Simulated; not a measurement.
# PbNiF6, r2SCAN with spin-orbit coupling: a self-consistent calculation at fixed positions

Program: an electronic-structure code (development build), plane waves with its own PAW datasets. The cell is strained, with displaced atoms. It was generated, and needn't be a real material.

## Input

Lengths are in Å, energies in eV and positions fractional. Keys for the starting density, mixing and convergence are left out.

```yaml
crystal:
  lattice:
    - [2.558929, 4.44967, 0.007293]
    - [-2.553756, 4.446684, -0.001462]
    - [0.006118, -2.962433, 4.59117]
  atoms:
    - { symbol: Pb, position: [0.494575, 0.482058, 0.483081] }
    - { symbol: Ni, position: [0.016661, 0.0434, 0.072049] }
    - { symbol: F, position: [0.200092, 0.614791, 0.762592] }
    - { symbol: F, position: [0.920289, 0.237558, 0.772051] }
    - { symbol: F, position: [0.596824, 0.891158, 0.720794] }
    - { symbol: F, position: [0.748028, 0.432777, 0.236843] }
    - { symbol: F, position: [0.109194, 0.704984, 0.237785] }
    - { symbol: F, position: [0.419537, 0.093203, 0.257654] }
kpoints:
  mp_grid: { grid: [4, 4, 4], shift: [0.0, 0.5, 0.0] }
magnetization:
  noncollinear: true
  spin_orbit: true
scf:
  occupations: { method: fermi_dirac }
hamiltonian:
  pseudopotentials: { kind: paw_fr }
  xc: r2scan
basis:
  ecutwfc: 500
```

## Result

- Free energy: -22585.7868 eV per cell, -2823.2234 eV per atom (its zero depends on the PAW datasets)
- Energy extrapolated to zero smearing: -22585.6783 eV per cell
- Valence electrons: 74
- k-points at the start of the run: 32
- Spin: spinor wavefunctions, with every site's spin moment under 0.01 μB

Electrons near each atom are the smooth valence density's integral over a sphere (radii in Å: Pb 1.40, Ni 1.38, F 0.96). The spheres may overlap, only waves up to 11 Å⁻¹ are summed, and the values aren't ionic charges.

| Atom | Electrons |
|---|---|
| Pb 1 | 12.34 |
| Ni 2 | 17.55 |
| F 3 | 6.66 |
| F 4 | 6.68 |
| F 5 | 6.69 |
| F 6 | 6.74 |
| F 7 | 6.78 |
| F 8 | 6.79 |

Long-wave Fourier components of the smooth valence density, as its integral over the cell times exp(-iG·r), in electrons:

| h k l | d, Å | Re | Im |
|---|---|---|---|
| 0 0 1 | 4.593 | 4.86 | -7.77 |
| 1 1 -1 | 4.231 | 7.56 | -0.36 |
| 1 0 0 | 4.226 | 7.09 | -2.01 |
| 0 1 0 | 4.215 | 3.44 | -3.26 |
| 1 1 0 | 3.739 | 20.8 | -3.48 |
| 0 1 -1 | 3.730 | 22.9 | -0.86 |
| 1 0 -1 | 3.723 | 26.0 | 1.08 |
| 1 0 1 | 2.725 | 18.4 | -3.67 |
| 1 1 -2 | 2.722 | 18.6 | 3.61 |
| 0 1 1 | 2.716 | 12.8 | -5.48 |
| 2 1 -1 | 2.567 | 7.68 | 0.35 |
| 1 2 -1 | 2.564 | 2.25 | -1.97 |
| 1 -1 0 | 2.556 | 2.48 | 1.63 |
| 1 1 1 | 2.344 | 4.75 | -9.66 |

A later search on this cell and these settings reached a lower state, so the state above isn't the ground state.
